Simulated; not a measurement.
# Co4O8H8, PBE +U: a self-consistent calculation at fixed positions

Program: an electronic-structure code (development build), plane waves with its own PAW datasets. The cell is a known structure type with other elements put in, at an estimated volume. It was generated, and needn't be a real material.

## Input

Lengths are in Å, energies in eV and positions fractional. Keys for the starting density, mixing and convergence are left out.

```yaml
crystal:
  lattice:
    - [3.05364191, 0.0, -3.85534666]
    - [1.52682095, -6.23161752, 0.0]
    - [3.05364191, 0.0, 3.85534666]
  atoms:
    - { symbol: Co, position: [0.21815, 0.6274, 0.46815] }
    - { symbol: Co, position: [0.71815, 0.6274, 0.96815] }
    - { symbol: Co, position: [0.28185, 0.3726, 0.03185] }
    - { symbol: Co, position: [0.78185, 0.3726, 0.53185] }
    - { symbol: O, position: [0.0171, 0.4316, 0.2671] }
    - { symbol: O, position: [0.5171, 0.4316, 0.7671] }
    - { symbol: O, position: [0.4829, 0.5684, 0.2329] }
    - { symbol: O, position: [0.9829, 0.5684, 0.7329] }
    - { symbol: O, position: [0.4112, 0.8552, 0.6612] }
    - { symbol: O, position: [0.9112, 0.8552, 0.1612] }
    - { symbol: O, position: [0.0888, 0.1448, 0.8388] }
    - { symbol: O, position: [0.5888, 0.1448, 0.3388] }
    - { symbol: H, position: [0.3124165, 0.986836, 0.6941655] }
    - { symbol: H, position: [0.8124165, 0.986836, 0.1941655] }
    - { symbol: H, position: [0.0558345, 0.013164, 0.9375835] }
    - { symbol: H, position: [0.5558345, 0.013164, 0.4375835] }
    - { symbol: H, position: [0.1875835, 0.013164, 0.8058345] }
    - { symbol: H, position: [0.6875835, 0.013164, 0.3058345] }
    - { symbol: H, position: [0.4441655, 0.986836, 0.5624165] }
    - { symbol: H, position: [0.9441655, 0.986836, 0.0624165] }
kpoints:
  mp_grid: { grid: [4, 3, 4], shift: [0.0, 0.0, 0.0] }
magnetization:
  spin_polarized: true
scf:
  occupations: { method: fermi_dirac }
hamiltonian:
  pseudopotentials: { kind: paw }
  xc: pbe
  hubbard:
    projectors: all-electron-ortho-atomic
    sites: [{ species: Co, l: d, u_eff: 5.27 }]
basis:
  ecutwfc: 420
```

## Result

- Free energy: -25144.9296 eV per cell, -1257.2465 eV per atom (its zero depends on the PAW datasets)
- Energy extrapolated to zero smearing: -25144.9165 eV per cell
- Valence electrons: 124
- k-points at the start of the run: 26 (the crystal's symmetry wasn't imposed)
- Spin: collinear
- Total spin moment of the cell: about 0.0 μB

Electrons near each atom are the smooth valence density's integral over a sphere (radii in Å: Co 1.39, O 0.95, H 0.66). The spheres may overlap, only waves up to 11 Å⁻¹ are summed, and the values aren't ionic charges. The spin moments are the program's own, from other spheres that don't overlap.

| Atom | Electrons | Spin moment, μB |
|---|---|---|
| Co 1 | 17.15 | -2.42 |
| Co 2 | 17.15 | 2.42 |
| Co 3 | 17.15 | -2.42 |
| Co 4 | 17.15 | 2.42 |
| O 5 | 5.79 | 0.00 |
| O 6 | 5.79 | 0.00 |
| O 7 | 5.79 | 0.00 |
| O 8 | 5.79 | 0.00 |
| O 9 | 6.06 | 0.00 |
| O 10 | 6.06 | 0.00 |
| O 11 | 6.06 | 0.00 |
| O 12 | 6.06 | 0.00 |
| H 13 | 1.22 | 0.00 |
| H 14 | 1.22 | 0.00 |
| H 15 | 1.22 | 0.00 |
| H 16 | 1.22 | 0.00 |
| H 17 | 1.22 | 0.00 |
| H 18 | 1.22 | 0.00 |
| H 19 | 1.22 | 0.00 |
| H 20 | 1.22 | 0.00 |

Long-wave Fourier components of the smooth valence density, as the integral over the cell of the density times exp(-iG·r), in electrons:

| h k l | d, Å | Re | Im |
|---|---|---|---|
| 0 1 0 | 6.232 | -44.2 | 0.00 |
| 1 1 -1 | 3.279 | -44.2 | 0.00 |
| 1 -1 -1 | 3.279 | 44.2 | 0.00 |
| 0 2 0 | 3.116 | 10.4 | 0.00 |
| 1 0 1 | 2.966 | -3.30 | 0.00 |
| 1 1 1 | 2.966 | -3.30 | 0.00 |
| 1 -1 1 | 2.461 | 57.8 | 0.00 |
| 1 2 1 | 2.461 | 57.8 | 0.00 |
| 1 2 -1 | 2.423 | 17.4 | 0.00 |
| 1 -2 -1 | 2.423 | -17.4 | 0.00 |
| 0 0 2 | 2.351 | 19.0 | 0.00 |
| 2 0 0 | 2.351 | -19.1 | 0.00 |
| 0 1 2 | 2.351 | -19.0 | 0.00 |
| 2 1 0 | 2.351 | 19.1 | 0.00 |

This state isn't known to be the ground state.
